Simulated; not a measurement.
# Tl2Sn2, PBE: a self-consistent calculation at fixed positions

Program: an electronic-structure code (development build), plane waves with its own PAW datasets. The cell is a crystal's, with a point defect. It was generated, and needn't be a real material.

## Input

Lengths are in Å, energies in eV and positions fractional. Keys for the starting density, mixing and convergence are left out.

```yaml
crystal:
  lattice:
    - [4.908684, -0.044901, -0.057111]
    - [-0.044901, 5.115116, 0.0169]
    - [-0.048877, 0.014463, 4.340559]
  atoms:
    - { symbol: Tl, position: [0.520626, 0.505861, 0.004719] }
    - { symbol: Sn, position: [0.020599, 0.509863, 0.497744] }
    - { symbol: Tl, position: [0.501597, 0.965222, 0.535747] }
    - { symbol: Sn, position: [0.017352, 0.013708, 0.003159] }
kpoints:
  mp_grid: { grid: [4, 4, 4], shift: [0.5, 0.0, 0.5] }
magnetization:
  spin_polarized: false
scf:
  occupations: { method: fermi_dirac }
  lower_state_search: "off"
hamiltonian:
  pseudopotentials: { kind: paw }
  xc: pbe
basis:
  ecutwfc: 420
```

## Result

- Free energy: -34936.3524 eV per cell, -8734.0881 eV per atom (its zero depends on the PAW datasets)
- Energy extrapolated to zero smearing: -34936.3244 eV per cell
- Valence electrons: 54
- k-points at the start of the run: 32
- Spin: not polarised

Electrons near each atom are the smooth valence density's integral over a sphere (radii in Å: Tl 1.40, Sn 1.40). The spheres may overlap, only waves up to 11 Å⁻¹ are summed, and the values aren't ionic charges.

| Atom | Electrons |
|---|---|
| Tl 1 | 11.30 |
| Sn 2 | 12.12 |
| Tl 3 | 11.30 |
| Sn 4 | 12.12 |

Long-wave Fourier components of the smooth valence density, as its integral over the cell times exp(-iG·r), in electrons:

| h k l | d, Å | Re | Im |
|---|---|---|---|
| 0 1 0 | 5.114 | -0.25 | 2.30 |
| 1 0 0 | 4.907 | 2.06 | -1.23 |
| 0 0 1 | 4.340 | 0.23 | 1.44 |
| 1 -1 0 | 3.573 | 0.19 | 1.50 |
| 1 1 0 | 3.510 | 0.06 | -3.02 |
| 0 1 1 | 3.319 | 2.29 | -0.81 |
| 0 1 -1 | 3.299 | 3.02 | -4.44 |
| 1 0 -1 | 3.288 | -0.08 | 2.83 |
| 1 0 1 | 3.215 | -0.12 | -0.66 |
| 1 -1 -1 | 2.787 | 27.8 | -1.07 |
| 1 1 -1 | 2.745 | 26.5 | -1.06 |
| 1 -1 1 | 2.730 | 26.5 | -4.18 |
| 1 1 1 | 2.713 | 26.6 | -4.17 |
| 0 2 0 | 2.557 | 24.6 | -0.08 |

This state isn't known to be the ground state.
